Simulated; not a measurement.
# Ga4Gd2, PBE: a self-consistent calculation at fixed positions

Program: an electronic-structure code (development build), plane waves with its own PAW datasets. The cell is a known structure type with other elements put in, at an estimated volume. It was generated, and needn't be a real material.

## Input

Lengths are in Å, energies in eV and positions fractional. Keys for the starting density, mixing and convergence are left out.

```yaml
crystal:
  lattice:
    - [0.0, 4.34905555, 0.0]
    - [7.06270496, -2.17452828, 0.0]
    - [0.0, 0.0, -4.50187752]
  atoms:
    - { symbol: Ga, position: [0.2, 0.4, 0.5] }
    - { symbol: Ga, position: [0.8, 0.6, 0.5] }
    - { symbol: Gd, position: [0.36, 0.72, 0.0] }
    - { symbol: Gd, position: [0.64, 0.28, 0.0] }
    - { symbol: Ga, position: [0.5, 0.0, 0.5] }
    - { symbol: Ga, position: [0.0, 0.0, 0.0] }
kpoints:
  mp_grid: { grid: [4, 3, 4], shift: [0.0, 0.5, 0.5] }
magnetization:
  spin_polarized: true
scf:
  occupations: { method: cold, width: 0.0108 }
hamiltonian:
  pseudopotentials: { kind: paw }
  xc: pbe
basis:
  ecutwfc: 420
```

## Result

- Free energy: -33799.1605 eV per cell, -5633.1934 eV per atom (its zero depends on the PAW datasets)
- Energy extrapolated to zero smearing: -33799.1605 eV per cell
- Valence electrons: 88
- k-points at the start of the run: 24 (the crystal's symmetry wasn't imposed)
- Spin: collinear
- Total spin moment of the cell: about 14.5 μB

Electrons near each atom are the smooth valence density's integral over a sphere (radii in Å: Ga 1.40, Gd 1.40). The spheres may overlap, only waves up to 11 Å⁻¹ are summed, and the values aren't ionic charges. The spin moments are the program's own, from other spheres that don't overlap.

| Atom | Electrons | Spin moment, μB |
|---|---|---|
| Ga 1 | 11.97 | -0.02 |
| Ga 2 | 11.97 | -0.02 |
| Gd 3 | 15.75 | 7.02 |
| Gd 4 | 15.75 | 7.02 |
| Ga 5 | 11.88 | 0.02 |
| Ga 6 | 11.90 | 0.05 |

Long-wave Fourier components of the smooth valence density, as the integral over the cell of the density times exp(-iG·r), in electrons:

| h k l | d, Å | Re | Im |
|---|---|---|---|
| 0 1 0 | 7.063 | -1.40 | 0.00 |
| 0 0 1 | 4.502 | 5.61 | 0.00 |
| 1 -1 0 | 4.157 | -10.1 | 0.00 |
| 1 0 0 | 4.157 | -10.1 | 0.00 |
| 0 1 1 | 3.796 | 11.9 | 0.00 |
| 0 1 -1 | 3.796 | 11.9 | 0.00 |
| 0 2 0 | 3.531 | 3.90 | 0.00 |
| 1 -2 0 | 3.195 | 3.83 | 0.00 |
| 1 1 0 | 3.195 | 3.81 | 0.00 |
| 1 -1 1 | 3.054 | -0.82 | 0.00 |
| 1 -1 -1 | 3.054 | -0.82 | 0.00 |
| 1 0 1 | 3.054 | -0.81 | 0.00 |
| 1 0 -1 | 3.054 | -0.81 | 0.00 |
| 0 2 1 | 2.779 | -23.3 | 0.00 |

This state isn't known to be the ground state.
